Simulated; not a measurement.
# Mg9As6Au6In6La6, PBE: a self-consistent calculation at fixed positions

Program: an electronic-structure code (development build), plane waves with its own PAW datasets. The cell is a stack of two films. It was generated, and needn't be a real material.

## Input

Lengths are in Å, energies in eV and positions fractional. Keys for the starting density, mixing and convergence are left out.

```yaml
crystal:
  lattice:
    - [4.350804, -0.002987, -0.000226]
    - [-1.075867, -7.816562, 0.001489]
    - [-0.001255, -0.004421, 24.12301]
  atoms:
    - { symbol: Mg, position: [0.908781, 0.979422, 0.031627] }
    - { symbol: Mg, position: [0.283856, 0.752263, 0.167531] }
    - { symbol: Mg, position: [0.661814, 0.523376, 0.304124] }
    - { symbol: As, position: [0.44243, 0.085914, 0.108383] }
    - { symbol: As, position: [0.823969, 0.850648, 0.243046] }
    - { symbol: As, position: [0.209716, 0.615357, 0.375119] }
    - { symbol: As, position: [0.731366, 0.644384, 0.090613] }
    - { symbol: As, position: [0.113336, 0.408679, 0.227128] }
    - { symbol: As, position: [0.487742, 0.184262, 0.360502] }
    - { symbol: Mg, position: [0.217928, 0.633578, 0.025829] }
    - { symbol: Mg, position: [0.601363, 0.391485, 0.160993] }
    - { symbol: Mg, position: [0.980679, 0.164808, 0.296381] }
    - { symbol: Mg, position: [0.577203, 0.331296, 0.036824] }
    - { symbol: Mg, position: [0.950596, 0.105744, 0.172268] }
    - { symbol: Mg, position: [0.343741, 0.874897, 0.307601] }
    - { symbol: Au, position: [0.917496, 0.323531, 0.45969] }
    - { symbol: Au, position: [0.932328, 0.821674, 0.744594] }
    - { symbol: In, position: [0.432882, 0.186946, 0.52948] }
    - { symbol: In, position: [0.44302, 0.692566, 0.817357] }
    - { symbol: In, position: [0.438624, 0.698467, 0.675166] }
    - { symbol: In, position: [0.428272, 0.201061, 0.960917] }
    - { symbol: In, position: [0.419716, 0.564928, 0.461373] }
    - { symbol: In, position: [0.427413, 0.075257, 0.745352] }
    - { symbol: Au, position: [0.435976, 0.819849, 0.555732] }
    - { symbol: Au, position: [0.417468, 0.322982, 0.841149] }
    - { symbol: Au, position: [0.432072, 0.315397, 0.651377] }
    - { symbol: Au, position: [0.432736, 0.823585, 0.937624] }
    - { symbol: La, position: [0.939855, 0.032087, 0.627416] }
    - { symbol: La, position: [0.927069, 0.528821, 0.913068] }
    - { symbol: La, position: [0.926383, 0.527634, 0.579006] }
    - { symbol: La, position: [0.918988, 0.02905, 0.862574] }
    - { symbol: La, position: [0.922503, 0.896672, 0.462383] }
    - { symbol: La, position: [0.903989, 0.407302, 0.745096] }
kpoints:
  mp_grid: { grid: [4, 3, 1], shift: [0.0, 0.0, 0.0] }
magnetization:
  spin_polarized: false
scf:
  occupations: { method: fermi_dirac }
  lower_state_search: "off"
hamiltonian:
  pseudopotentials: { kind: paw }
  xc: pbe
basis:
  ecutwfc: 420
```

## Result

- Free energy: -196449.7100 eV per cell, -5953.0215 eV per atom (its zero depends on the PAW datasets)
- Energy extrapolated to zero smearing: -196449.4609 eV per cell
- Valence electrons: 438
- k-points at the start of the run: 7
- Spin: not polarised

Electrons near each atom are the smooth valence density's integral over a sphere (radii in Å: Mg 1.40, As 1.40, Au 1.40, In 1.40, La 1.40). The spheres may overlap, only waves up to 11 Å⁻¹ are summed, and the values aren't ionic charges.

| Atom | Electrons |
|---|---|
| Mg 1 | 8.70 |
| Mg 2 | 8.71 |
| Mg 3 | 8.74 |
| As 4 | 14.16 |
| As 5 | 14.14 |
| As 6 | 14.20 |
| As 7 | 14.13 |
| As 8 | 14.15 |
| As 9 | 13.96 |
| Mg 10 | 9.01 |
| Mg 11 | 9.00 |
| Mg 12 | 9.03 |
| Mg 13 | 9.36 |
| Mg 14 | 9.01 |
| Mg 15 | 8.99 |
| Au 16 | 17.78 |
| Au 17 | 17.89 |
| In 18 | 11.47 |
| In 19 | 11.48 |
| In 20 | 11.49 |
| In 21 | 11.66 |
| In 22 | 11.67 |
| In 23 | 11.52 |
| Au 24 | 17.90 |
| Au 25 | 17.89 |
| Au 26 | 17.90 |
| Au 27 | 17.85 |
| La 28 | 8.20 |
| La 29 | 8.20 |
| La 30 | 8.19 |
| La 31 | 8.18 |
| La 32 | 8.14 |
| La 33 | 8.20 |

Long-wave Fourier components of the smooth valence density, as its integral over the cell times exp(-iG·r), in electrons:

| h k l | d, Å | Re | Im |
|---|---|---|---|
| 0 0 1 | 24.123 | -3.92 | 3.63 |
| 0 0 2 | 12.062 | -8.63 | -4.03 |
| 0 0 3 | 8.041 | -6.04 | -3.77 |
| 0 1 0 | 7.817 | -4.39 | 1.03 |
| 0 1 1 | 7.437 | 4.43 | 15.0 |
| 0 1 -1 | 7.436 | 18.8 | 1.35 |
| 0 1 2 | 6.561 | -0.49 | -14.1 |
| 0 1 -2 | 6.559 | -10.2 | 7.04 |
| 0 0 4 | 6.031 | 9.49 | -1.26 |
| 0 1 3 | 5.606 | 3.47 | 17.2 |
| 0 1 -3 | 5.604 | 8.32 | -3.92 |
| 0 0 5 | 4.825 | -14.4 | 2.90 |
| 0 1 4 | 4.776 | 21.3 | 6.03 |
| 0 1 -4 | 4.774 | 5.82 | 28.9 |

This state isn't known to be the ground state.
